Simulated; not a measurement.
# SnCoSe4Cu2, a composed functional: a self-consistent calculation at fixed positions

Program: an electronic-structure code (development build), plane waves with its own PAW datasets. The cell is a known structure type with other elements put in, at an estimated volume. It was generated, and needn't be a real material.

## Input

Lengths are in Å, energies in eV and positions fractional. Keys for the starting density, mixing and convergence are left out.

```yaml
crystal:
  lattice:
    - [0.0, 5.696091, 0.0]
    - [5.696091, 0.0, 0.0]
    - [2.848045, 2.848045, -5.694929]
  atoms:
    - { symbol: Sn, position: [0.5, 0.5, 0.0] }
    - { symbol: Co, position: [0.0, 0.0, 0.0] }
    - { symbol: Se, position: [0.3753, 0.3753, 0.7336] }
    - { symbol: Se, position: [0.6247, 0.1089, 0.2664] }
    - { symbol: Se, position: [0.8911, 0.8911, 0.7336] }
    - { symbol: Se, position: [0.1089, 0.6247, 0.2664] }
    - { symbol: Cu, position: [0.75, 0.25, 0.5] }
    - { symbol: Cu, position: [0.25, 0.75, 0.5] }
kpoints:
  mp_grid: { grid: [2, 2, 2], shift: [0, 0, 0] }
magnetization:
  spin_polarized: false
scf:
  occupations: { method: fermi_dirac }
hamiltonian:
  pseudopotentials: { kind: paw }
  xc:
    exchange: pbe
    correlation: pbe
    exx: { coeff: 0.465, omega: 0.288 }
basis:
  ecutwfc: 420
```

## Result

The hybrid ran on the mesh above. Its free energy and density were then corrected to a 4×4×3 mesh, by adding the change that a PBE run showed between the two meshes.

- Free energy: -46290.6604 eV per cell, -5786.3325 eV per atom (its zero depends on the PAW datasets)
- Valence electrons: 133
- k-points at the start of the run: 4
- Spin: not polarised

Electrons near each atom are the smooth valence density's integral over a sphere (radii in Å: Sn 1.40, Co 1.39, Se 1.40, Cu 1.40). The spheres may overlap, only waves up to 11 Å⁻¹ are summed, and the values aren't ionic charges.

| Atom | Electrons |
|---|---|
| Sn 1 | 12.22 |
| Co 2 | 16.36 |
| Se 3 | 15.14 |
| Se 4 | 15.14 |
| Se 5 | 15.14 |
| Se 6 | 15.14 |
| Cu 7 | 18.66 |
| Cu 8 | 18.66 |

Long-wave Fourier components of the smooth valence density, as its integral over the cell times exp(-iG·r), in electrons:

| h k l | d, Å | Re | Im |
|---|---|---|---|
| 0 0 1 | 5.695 | -13.8 | 0.00 |
| 1 0 0 | 5.095 | 5.84 | 0.00 |
| 0 1 0 | 5.095 | 5.84 | 0.00 |
| 0 1 1 | 5.095 | 5.84 | 0.00 |
| 1 0 1 | 5.095 | 5.84 | 0.00 |
| 1 1 1 | 4.028 | -8.44 | 0.00 |
| 1 -1 0 | 4.028 | -8.44 | 0.00 |
| 1 1 0 | 3.288 | 52.2 | 45.7 |
| 1 -1 -1 | 3.288 | 52.3 | -45.7 |
| 1 1 2 | 3.288 | 52.3 | -45.7 |
| 1 -1 1 | 3.288 | 52.3 | 45.7 |
| 1 0 -1 | 3.159 | 2.72 | 0.00 |
| 0 1 -1 | 3.159 | 2.72 | 0.00 |
| 0 1 2 | 3.159 | 2.72 | 0.00 |

This state isn't known to be the ground state.
